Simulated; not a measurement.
# Yb2Au4, r2SCAN +U: a self-consistent calculation at fixed positions

Program: an electronic-structure code (development build), plane waves with its own PAW datasets. The cell matches entry 1510478 of the Crystallography Open Database, at 1.044 times its volume per atom.

## Input

Lengths are in Å, energies in eV and positions fractional. Keys for the starting density, mixing and convergence are left out.

```yaml
crystal:
  lattice:
    - [-3.68239503, 3.68239503, 9.01933173]
    - [1.84119751, -1.84119751, 4.50966586]
    - [1.84119751, 1.84119751, -4.50966586]
  atoms:
    - { symbol: Yb, position: [0.0, 0.0, 0.0] }
    - { symbol: Yb, position: [0.5, 0.0, 0.0] }
    - { symbol: Au, position: [0.1625, 0.325, 0.0] }
    - { symbol: Au, position: [0.6625, 0.325, 0.0] }
    - { symbol: Au, position: [0.3375, 0.675, 0.0] }
    - { symbol: Au, position: [0.8375, 0.675, 0.0] }
kpoints:
  mp_grid: { grid: [3, 5, 7], shift: [0.5, 0.5, 0.5] }
magnetization:
  spin_polarized: true
scf:
  occupations: { method: fermi_dirac }
hamiltonian:
  pseudopotentials: { kind: paw }
  xc: r2scan
  hubbard:
    projectors: all-electron-ortho-atomic
    sites: [{ species: Yb, l: f, u_eff: 7.18 }]
basis:
  ecutwfc: 500
```

## Result

- Free energy: -80269.3183 eV per cell, -13378.2197 eV per atom (its zero depends on the PAW datasets)
- Energy extrapolated to zero smearing: -80269.2855 eV per cell
- Valence electrons: 124
- k-points at the start of the run: 53
- Spin: collinear, with every site's spin moment under 0.01 μB

Electrons near each atom are the smooth valence density's integral over a sphere (radii in Å: Yb 1.40, Au 1.40). The spheres may overlap, only waves up to 11 Å⁻¹ are summed, and the values aren't ionic charges.

| Atom | Electrons |
|---|---|
| Yb 1 | 22.23 |
| Yb 2 | 22.23 |
| Au 3 | 17.92 |
| Au 4 | 17.92 |
| Au 5 | 17.92 |
| Au 6 | 17.92 |

Long-wave Fourier components of the smooth valence density, as its integral over the cell times exp(-iG·r), in electrons:

| h k l | d, Å | Re | Im |
|---|---|---|---|
| 2 1 -1 | 4.510 | 4.01 | 0.00 |
| 2 0 0 | 3.409 | 11.8 | 0.00 |
| 0 1 -1 | 3.409 | 11.8 | 0.00 |
| 0 1 0 | 3.409 | 11.8 | 0.00 |
| 2 0 -1 | 3.409 | 11.8 | 0.00 |
| 0 0 1 | 2.604 | 71.1 | 0.00 |
| 2 -1 0 | 2.604 | 71.1 | 0.00 |
| 4 1 -1 | 2.329 | 62.8 | 0.00 |
| 2 2 -1 | 2.329 | 62.8 | 0.00 |
| 4 1 -2 | 2.329 | 62.8 | 0.00 |
| 2 2 -2 | 2.329 | 62.8 | 0.00 |
| 2 1 0 | 2.255 | 7.13 | 0.00 |
| 4 0 -1 | 2.255 | 7.13 | 0.00 |
| 0 2 -1 | 2.255 | 7.13 | 0.00 |

This state isn't known to be the ground state.
